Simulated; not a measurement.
# Te4In3Br4, PBE: a self-consistent calculation at fixed positions

Program: an electronic-structure code (development build), plane waves with its own PAW datasets. The cell is a crystal's, with a point defect. It was generated, and needn't be a real material.

## Input

Lengths are in Å, energies in eV and positions fractional. Keys for the starting density, mixing and convergence are left out.

```yaml
crystal:
  lattice:
    - [7.099999, 0.020655, 0.006577]
    - [0.021293, 7.338897, 0.002836]
    - [3.371561, 0.012556, 7.166741]
  atoms:
    - { symbol: Te, position: [0.79372, 0.141829, 0.460287] }
    - { symbol: Te, position: [0.715867, 0.607639, 0.083044] }
    - { symbol: Te, position: [0.257426, 0.868518, 0.539787] }
    - { symbol: Te, position: [0.260742, 0.377317, 0.967359] }
    - { symbol: In, position: [0.852736, 0.269395, 0.123601] }
    - { symbol: In, position: [0.11399, 0.731664, 0.882303] }
    - { symbol: In, position: [0.345896, 0.225588, 0.644536] }
    - { symbol: Br, position: [0.771237, 0.11423, 0.923325] }
    - { symbol: Br, position: [0.722033, 0.61193, 0.593766] }
    - { symbol: Br, position: [0.246156, 0.900254, 0.068671] }
    - { symbol: Br, position: [0.245699, 0.416716, 0.428939] }
kpoints:
  mp_grid: { grid: [3, 3, 3], shift: [0.0, 0.0, 0.5] }
magnetization:
  spin_polarized: false
scf:
  occupations: { method: fermi_dirac }
  lower_state_search: "off"
hamiltonian:
  pseudopotentials: { kind: paw }
  xc: pbe
basis:
  ecutwfc: 420
```

## Result

- Free energy: -55847.7368 eV per cell, -5077.0670 eV per atom (its zero depends on the PAW datasets)
- Energy extrapolated to zero smearing: -55847.5946 eV per cell
- Valence electrons: 131
- k-points at the start of the run: 14
- Spin: not polarised

Electrons near each atom are the smooth valence density's integral over a sphere (radii in Å: Te 1.40, In 1.40, Br 1.40). The spheres may overlap, only waves up to 11 Å⁻¹ are summed, and the values aren't ionic charges.

| Atom | Electrons |
|---|---|
| Te 1 | 13.99 |
| Te 2 | 14.04 |
| Te 3 | 14.02 |
| Te 4 | 14.16 |
| In 5 | 11.80 |
| In 6 | 11.57 |
| In 7 | 11.48 |
| Br 8 | 6.26 |
| Br 9 | 5.87 |
| Br 10 | 6.13 |
| Br 11 | 6.06 |

Long-wave Fourier components of the smooth valence density, as its integral over the cell times exp(-iG·r), in electrons:

| h k l | d, Å | Re | Im |
|---|---|---|---|
| 0 1 0 | 7.339 | -4.21 | -12.5 |
| 0 0 1 | 7.164 | 8.64 | 5.58 |
| 1 0 0 | 6.422 | 8.09 | -8.50 |
| 1 0 1 | 6.300 | 33.8 | 1.35 |
| 0 1 1 | 5.128 | -27.6 | 8.93 |
| 0 1 -1 | 5.124 | -17.2 | 0.15 |
| 1 1 0 | 4.845 | 12.2 | -0.85 |
| 1 -1 0 | 4.821 | -5.94 | -4.84 |
| 1 1 1 | 4.793 | -24.2 | -6.73 |
| 1 -1 1 | 4.767 | 19.9 | 5.10 |
| 1 0 -1 | 4.007 | -12.9 | 8.00 |
| 1 0 2 | 3.919 | 12.3 | 5.79 |
| 0 2 0 | 3.669 | -21.6 | -2.64 |
| 0 0 2 | 3.582 | 41.4 | -13.7 |

This state isn't known to be the ground state.
